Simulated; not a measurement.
# GeBaGaH, PBE: a self-consistent calculation at fixed positions

Program: an electronic-structure code (development build), plane waves with its own PAW datasets. The cell is disordered. It was generated, and needn't be a real material.

## Input

Lengths are in Å, energies in eV and positions fractional. Keys for the starting density, mixing and convergence are left out.

```yaml
crystal:
  lattice:
    - [4.584766, -0.345418, -0.507772]
    - [-0.227512, 4.592938, -1.115875]
    - [0.165734, -0.547526, 4.515257]
  atoms:
    - { symbol: Ge, position: [0.187563, 0.498447, 0.200193] }
    - { symbol: Ba, position: [0.522813, 0.165035, 0.599204] }
    - { symbol: Ga, position: [0.87316, 0.83863, 0.999976] }
    - { symbol: H, position: [0.754173, 0.380037, 0.193529] }
kpoints:
  mp_grid: { grid: [4, 4, 4], shift: [0.0, 0.0, 0.5] }
magnetization:
  spin_polarized: false
scf:
  occupations: { method: fermi_dirac }
  lower_state_search: "off"
hamiltonian:
  pseudopotentials: { kind: paw }
  xc: pbe
basis:
  ecutwfc: 420
```

## Result

- Free energy: -14043.5257 eV per cell, -3510.8814 eV per atom (its zero depends on the PAW datasets)
- Energy extrapolated to zero smearing: -14043.5106 eV per cell
- Valence electrons: 38
- k-points at the start of the run: 32
- Spin: not polarised

Electrons near each atom are the smooth valence density's integral over a sphere (radii in Å: Ge 1.40, Ba 1.40, Ga 1.40, H 0.66). The spheres may overlap, only waves up to 11 Å⁻¹ are summed, and the values aren't ionic charges.

| Atom | Electrons |
|---|---|
| Ge 1 | 12.77 |
| Ba 2 | 7.43 |
| Ga 3 | 11.80 |
| H 4 | 0.58 |

Long-wave Fourier components of the smooth valence density, as its integral over the cell times exp(-iG·r), in electrons:

| h k l | d, Å | Re | Im |
|---|---|---|---|
| 1 0 0 | 4.580 | 6.12 | -1.37 |
| 0 1 0 | 4.394 | -3.58 | 3.47 |
| 0 0 1 | 4.236 | 9.89 | -8.32 |
| 0 1 -1 | 3.814 | -2.01 | -0.54 |
| 1 -1 0 | 3.389 | 2.37 | 3.73 |
| 1 0 -1 | 3.285 | 19.6 | 9.75 |
| 1 1 0 | 2.989 | -6.79 | 20.3 |
| 1 0 1 | 2.960 | 1.97 | -1.79 |
| 1 -1 1 | 2.952 | 18.6 | 5.39 |
| 1 1 -1 | 2.910 | -8.28 | 6.36 |
| 0 1 1 | 2.614 | 1.32 | 18.2 |
| 1 -1 -1 | 2.420 | -0.15 | -0.64 |
| 0 2 -1 | 2.322 | -1.79 | 16.7 |
| 2 0 0 | 2.290 | -4.88 | 1.42 |

This state isn't known to be the ground state.
